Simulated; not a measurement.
# Ca2Re4, a composed functional: a self-consistent calculation at fixed positions

Program: an electronic-structure code (development build), plane waves with its own PAW datasets. The cell is a known structure type with other elements put in, then strained and with its atoms displaced. It was generated, and needn't be a real material.

## Input

Lengths are in Å, energies in eV and positions fractional. Keys for the starting density, mixing and convergence are left out.

```yaml
crystal:
  lattice:
    - [-0.014887, 4.150338, 4.064371]
    - [4.139735, 0.051013, 3.998471]
    - [4.266269, 4.210973, -0.075521]
  atoms:
    - { symbol: Ca, position: [0.1199, 0.126709, 0.141853] }
    - { symbol: Ca, position: [0.882475, 0.879992, 0.865756] }
    - { symbol: Re, position: [0.500114, 0.50235, 0.501601] }
    - { symbol: Re, position: [0.005223, 0.498613, 0.49022] }
    - { symbol: Re, position: [0.492001, 0.520613, 0.995794] }
    - { symbol: Re, position: [0.503824, 0.008063, 0.49957] }
kpoints:
  mp_grid: { grid: [4, 4, 4], shift: [0.0, 0.5, 0.5] }
magnetization:
  spin_polarized: false
scf:
  occupations: { method: fermi_dirac }
  lower_state_search: "off"
hamiltonian:
  pseudopotentials: { kind: paw }
  xc:
    exchange: { pbe: { weight: 1.0, kappa: 0.59, mu: 0.1195 } }
    correlation: { pbe: { weight: 1.0, beta: 0.0488 } }
basis:
  ecutwfc: 420
```

## Result

- Free energy: -46480.0977 eV per cell, -7746.6829 eV per atom (its zero depends on the PAW datasets)
- Energy extrapolated to zero smearing: -46480.0021 eV per cell
- Valence electrons: 80
- k-points at the start of the run: 32
- Spin: not polarised

Electrons near each atom are the smooth valence density's integral over a sphere (radii in Å: Ca 1.40, Re 1.40). The spheres may overlap, only waves up to 11 Å⁻¹ are summed, and the values aren't ionic charges.

| Atom | Electrons |
|---|---|
| Ca 1 | 8.44 |
| Ca 2 | 8.43 |
| Re 3 | 13.25 |
| Re 4 | 13.25 |
| Re 5 | 13.22 |
| Re 6 | 13.27 |

Long-wave Fourier components of the smooth valence density, as its integral over the cell times exp(-iG·r), in electrons:

| h k l | d, Å | Re | Im |
|---|---|---|---|
| 0 0 1 | 4.885 | -13.5 | -0.57 |
| 1 0 0 | 4.793 | -12.1 | -0.77 |
| 1 1 1 | 4.767 | 12.1 | -0.13 |
| 0 1 0 | 4.692 | -12.2 | 0.75 |
| 0 1 1 | 4.207 | -0.98 | 2.20 |
| 1 0 1 | 4.154 | -0.58 | -1.47 |
| 1 1 0 | 4.067 | 0.70 | 0.02 |
| 1 1 2 | 2.996 | -11.0 | 0.12 |
| 1 0 -1 | 2.975 | 11.0 | 0.62 |
| 1 -1 0 | 2.917 | 10.8 | 1.78 |
| 0 1 -1 | 2.909 | 10.9 | 1.22 |
| 2 1 1 | 2.904 | -10.7 | 1.23 |
| 1 2 1 | 2.876 | -10.7 | 0.58 |
| 0 1 2 | 2.570 | -21.2 | 0.07 |

This state isn't known to be the ground state.
